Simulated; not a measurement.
# Ga4Ni2Pr2, PBE: a self-consistent calculation at fixed positions

Program: an electronic-structure code (development build), plane waves with its own PAW datasets. The cell is a known structure type with other elements put in, then strained and with its atoms displaced. It was generated, and needn't be a real material.

## Input

Lengths are in Å, energies in eV and positions fractional. Keys for the starting density, mixing and convergence are left out.

```yaml
crystal:
  lattice:
    - [4.128803, 0.031767, 0.001197]
    - [2.025759, -5.099632, 0.042413]
    - [-0.001918, 0.055087, -6.684881]
  atoms:
    - { symbol: Ga, position: [0.434873, 0.279801, 0.922438] }
    - { symbol: Ga, position: [0.584303, 0.655187, 0.44843] }
    - { symbol: Ga, position: [0.70125, 0.744411, 0.040068] }
    - { symbol: Ga, position: [0.330649, 0.279144, 0.57584] }
    - { symbol: Ni, position: [0.764958, 0.520572, 0.763338] }
    - { symbol: Ni, position: [0.157968, 0.602557, 0.241824] }
    - { symbol: Pr, position: [0.106845, 0.871458, 0.739754] }
    - { symbol: Pr, position: [0.931192, 0.159493, 0.291819] }
kpoints:
  mp_grid: { grid: [5, 4, 3], shift: [0.0, 0.0, 0.0] }
magnetization:
  spin_polarized: false
scf:
  occupations: { method: fermi_dirac }
  lower_state_search: "off"
hamiltonian:
  pseudopotentials: { kind: paw }
  xc: pbe
basis:
  ecutwfc: 420
```

## Result

- Free energy: -40682.0372 eV per cell, -5085.2546 eV per atom (its zero depends on the PAW datasets)
- Energy extrapolated to zero smearing: -40681.6350 eV per cell
- Valence electrons: 114
- k-points at the start of the run: 31
- Spin: not polarised

Electrons near each atom are the smooth valence density's integral over a sphere (radii in Å: Ga 1.40, Ni 1.38, Pr 1.40). The spheres may overlap, only waves up to 11 Å⁻¹ are summed, and the values aren't ionic charges.

| Atom | Electrons |
|---|---|
| Ga 1 | 12.17 |
| Ga 2 | 12.41 |
| Ga 3 | 12.42 |
| Ga 4 | 12.34 |
| Ni 5 | 18.06 |
| Ni 6 | 17.78 |
| Pr 7 | 10.61 |
| Pr 8 | 10.55 |

Long-wave Fourier components of the smooth valence density, as its integral over the cell times exp(-iG·r), in electrons:

| h k l | d, Å | Re | Im |
|---|---|---|---|
| 0 0 1 | 6.684 | -1.01 | 4.62 |
| 0 1 0 | 5.114 | -28.4 | 9.18 |
| 0 1 -1 | 4.095 | -8.08 | 5.39 |
| 0 1 1 | 4.030 | 11.7 | 2.65 |
| 1 0 0 | 3.849 | -3.96 | 2.75 |
| 1 1 0 | 3.808 | -7.80 | 0.14 |
| 1 0 1 | 3.343 | -10.0 | -1.48 |
| 0 0 2 | 3.342 | -13.3 | 4.67 |
| 1 0 -1 | 3.328 | 10.2 | 18.6 |
| 1 1 -1 | 3.319 | -19.6 | 14.6 |
| 1 1 1 | 3.299 | 6.34 | 3.96 |
| 0 1 -2 | 2.819 | 8.42 | -2.87 |
| 0 1 2 | 2.777 | 14.6 | -8.98 |
| 1 -1 0 | 2.649 | 18.0 | -12.2 |

This state isn't known to be the ground state.
